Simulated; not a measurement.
# Ni2Os2O8, a composed functional: a self-consistent calculation at fixed positions

Program: an electronic-structure code (development build), plane waves with its own PAW datasets. The cell is a known structure type with other elements put in, at an estimated volume. It was generated, and needn't be a real material.

## Input

Lengths are in Å, energies in eV and positions fractional. Keys for the starting density, mixing and convergence are left out.

```yaml
crystal:
  lattice:
    - [0.0, 4.50962964, 0.0]
    - [4.50962964, 0.0, 0.0]
    - [2.25481432, 2.25481432, -5.00593613]
  atoms:
    - { symbol: Ni, position: [0.5, 0.5, 0.0] }
    - { symbol: Ni, position: [0.25, 0.75, 0.5] }
    - { symbol: Os, position: [0.0, 0.0, 0.0] }
    - { symbol: Os, position: [0.75, 0.25, 0.5] }
    - { symbol: O, position: [0.21, 0.35, 0.86] }
    - { symbol: O, position: [0.1, 0.18, 0.36] }
    - { symbol: O, position: [0.93, 0.79, 0.86] }
    - { symbol: O, position: [0.54, 0.46, 0.36] }
    - { symbol: O, position: [0.54, 0.9, 0.64] }
    - { symbol: O, position: [0.65, 0.07, 0.14] }
    - { symbol: O, position: [0.82, 0.46, 0.64] }
    - { symbol: O, position: [0.21, 0.79, 0.14] }
kpoints:
  mp_grid: { grid: [5, 5, 4], shift: [0.0, 0.0, 0.5] }
magnetization:
  spin_polarized: false
scf:
  occupations: { method: cold, width: 0.1883 }
  lower_state_search: "off"
hamiltonian:
  pseudopotentials: { kind: paw }
  xc: { exchange: pbe, correlation: pbe }
basis:
  ecutwfc: 420
```

## Result

- Free energy: -38961.1790 eV per cell, -3246.7649 eV per atom (its zero depends on the PAW datasets)
- Energy extrapolated to zero smearing: -38961.2067 eV per cell
- Valence electrons: 116
- k-points at the start of the run: 50
- Spin: not polarised

Electrons near each atom are the smooth valence density's integral over a sphere (radii in Å: Ni 1.38, Os 1.40, O 0.95). The spheres may overlap, only waves up to 11 Å⁻¹ are summed, and the values aren't ionic charges.

| Atom | Electrons |
|---|---|
| Ni 1 | 18.01 |
| Ni 2 | 18.01 |
| Os 3 | 19.49 |
| Os 4 | 19.49 |
| O 5 | 6.16 |
| O 6 | 6.16 |
| O 7 | 6.16 |
| O 8 | 6.16 |
| O 9 | 6.16 |
| O 10 | 6.16 |
| O 11 | 6.16 |
| O 12 | 6.16 |

Long-wave Fourier components of the smooth valence density, as its integral over the cell times exp(-iG·r), in electrons:

| h k l | d, Å | Re | Im |
|---|---|---|---|
| 0 1 0 | 4.112 | -3.42 | 3.42 |
| 0 1 1 | 4.112 | -3.42 | -3.42 |
| 1 0 0 | 4.112 | -3.42 | -3.42 |
| 1 0 1 | 4.112 | -3.42 | 3.42 |
| 1 1 0 | 2.689 | 39.1 | 0.00 |
| 1 1 2 | 2.689 | 39.1 | 0.00 |
| 1 -1 1 | 2.689 | 39.1 | 0.00 |
| 1 -1 -1 | 2.689 | 39.1 | 0.00 |
| 0 1 2 | 2.683 | 2.50 | -2.50 |
| 0 1 -1 | 2.683 | 2.50 | 2.50 |
| 1 0 2 | 2.683 | 2.50 | 2.50 |
| 1 0 -1 | 2.683 | 2.50 | -2.50 |
| 0 0 2 | 2.503 | 33.4 | 0.00 |
| 0 2 1 | 2.255 | 20.1 | 0.00 |

This state isn't known to be the ground state.
